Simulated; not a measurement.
# Ge2Zr2Se2, PBE: a self-consistent calculation at fixed positions

Program: an electronic-structure code (development build), plane waves with its own PAW datasets. The cell is strained, with displaced atoms. It was generated, and needn't be a real material.

## Input

Lengths are in Å, energies in eV and positions fractional. Keys for the starting density, mixing and convergence are left out.

```yaml
crystal:
  lattice:
    - [3.690441, 0.006954, 0.00157]
    - [0.006954, 3.7073, -0.034466]
    - [0.003505, -0.076966, 7.903106]
  atoms:
    - { symbol: Ge, position: [0.993387, 0.960155, 0.023847] }
    - { symbol: Ge, position: [0.499382, 0.504811, 0.997076] }
    - { symbol: Zr, position: [0.959755, 0.499745, 0.27816] }
    - { symbol: Zr, position: [0.505202, 0.017524, 0.74113] }
    - { symbol: Se, position: [0.024319, 0.523852, 0.610823] }
    - { symbol: Se, position: [0.480784, 0.014433, 0.380844] }
kpoints:
  mp_grid: { grid: [5, 5, 3], shift: [0.5, 0.5, 0.5] }
magnetization:
  spin_polarized: false
scf:
  occupations: { method: fermi_dirac }
  lower_state_search: "off"
hamiltonian:
  pseudopotentials: { kind: paw }
  xc: pbe
basis:
  ecutwfc: 420
```

## Result

- Free energy: -27901.2951 eV per cell, -4650.2158 eV per atom (its zero depends on the PAW datasets)
- Energy extrapolated to zero smearing: -27901.2659 eV per cell
- Valence electrons: 84
- k-points at the start of the run: 38
- Spin: not polarised

Electrons near each atom are the smooth valence density's integral over a sphere (radii in Å: Ge 1.40, Zr 1.40, Se 1.40). The spheres may overlap, only waves up to 11 Å⁻¹ are summed, and the values aren't ionic charges.

| Atom | Electrons |
|---|---|
| Ge 1 | 13.26 |
| Ge 2 | 13.27 |
| Zr 3 | 10.21 |
| Zr 4 | 10.05 |
| Se 5 | 15.25 |
| Se 6 | 15.28 |

Long-wave Fourier components of the smooth valence density, as its integral over the cell times exp(-iG·r), in electrons:

| h k l | d, Å | Re | Im |
|---|---|---|---|
| 0 0 1 | 7.902 | 1.16 | -2.16 |
| 0 0 2 | 3.951 | 9.90 | -0.88 |
| 0 1 0 | 3.707 | -0.31 | 2.90 |
| 1 0 0 | 3.690 | -0.27 | -0.84 |
| 0 1 -1 | 3.381 | 1.47 | 6.06 |
| 1 0 1 | 3.345 | 0.45 | 2.99 |
| 1 0 -1 | 3.343 | -2.95 | 1.96 |
| 0 1 1 | 3.332 | -0.03 | -1.50 |
| 0 1 -2 | 2.729 | -5.01 | -11.6 |
| 1 0 2 | 2.698 | 0.42 | -22.1 |
| 1 0 -2 | 2.696 | 1.67 | 19.2 |
| 0 1 2 | 2.678 | 1.10 | 17.8 |
| 0 0 3 | 2.634 | 31.2 | -3.06 |
| 1 1 0 | 2.620 | -11.6 | 4.45 |

This state isn't known to be the ground state.
